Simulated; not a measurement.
# Zr3Au, a composed functional: a self-consistent calculation at fixed positions

Program: an electronic-structure code (development build), plane waves with its own PAW datasets. The cell is a known structure type with other elements put in, then strained and with its atoms displaced. It was generated, and needn't be a real material.

## Input

Lengths are in Å, energies in eV and positions fractional. Keys for the starting density, mixing and convergence are left out.

```yaml
crystal:
  lattice:
    - [0.019022, 3.136739, 3.329166]
    - [3.467138, -0.10394, 3.452128]
    - [3.526665, 3.319228, -0.163467]
  atoms:
    - { symbol: Zr, position: [0.241148, 0.258052, 0.236848] }
    - { symbol: Zr, position: [0.739422, 0.758504, 0.733197] }
    - { symbol: Zr, position: [0.521579, 0.46814, 0.496293] }
    - { symbol: Au, position: [0.976141, 0.028525, 0.99345] }
kpoints:
  mp_grid: { grid: [3, 3, 3], shift: [0, 0, 0] }
magnetization:
  spin_polarized: false
scf:
  occupations: { method: fermi_dirac }
hamiltonian:
  pseudopotentials: { kind: paw }
  xc: { preset: r2scan0, exx: 0.332 }
basis:
  ecutwfc: 500
```

## Result

The hybrid ran on the mesh above. Its free energy and density were then corrected to a 5×5×5 mesh, by adding the change that an r2SCAN run showed between the two meshes.

- Free energy: -25741.3996 eV per cell, -6435.3499 eV per atom (its zero depends on the PAW datasets)
- Valence electrons: 55
- k-points at the start of the run: 14
- Spin: not polarised

Electrons near each atom are the smooth valence density's integral over a sphere (radii in Å: Zr 1.40, Au 1.40). The spheres may overlap, only waves up to 11 Å⁻¹ are summed, and the values aren't ionic charges.

| Atom | Electrons |
|---|---|
| Zr 1 | 10.10 |
| Zr 2 | 10.06 |
| Zr 3 | 10.32 |
| Au 4 | 18.07 |

Long-wave Fourier components of the smooth valence density, as its integral over the cell times exp(-iG·r), in electrons:

| h k l | d, Å | Re | Im |
|---|---|---|---|
| 0 0 1 | 4.095 | 6.34 | 0.39 |
| 0 1 0 | 4.001 | 6.48 | -4.14 |
| 1 1 1 | 3.836 | 6.75 | -0.49 |
| 1 0 0 | 3.804 | 6.31 | 3.11 |
| 0 1 1 | 3.486 | 6.07 | -0.85 |
| 1 1 0 | 3.463 | 6.33 | -0.05 |
| 1 0 1 | 3.271 | 6.12 | -0.32 |
| 0 1 -1 | 2.485 | 22.8 | -2.56 |
| 1 0 -1 | 2.469 | 22.9 | 0.00 |
| 1 2 1 | 2.445 | 22.3 | 0.14 |
| 1 1 2 | 2.413 | 22.1 | 2.69 |
| 1 -1 0 | 2.359 | 20.7 | 2.45 |
| 2 1 1 | 2.283 | 20.2 | 2.47 |
| 1 1 -1 | 2.141 | 4.22 | -0.73 |

This state isn't known to be the ground state.
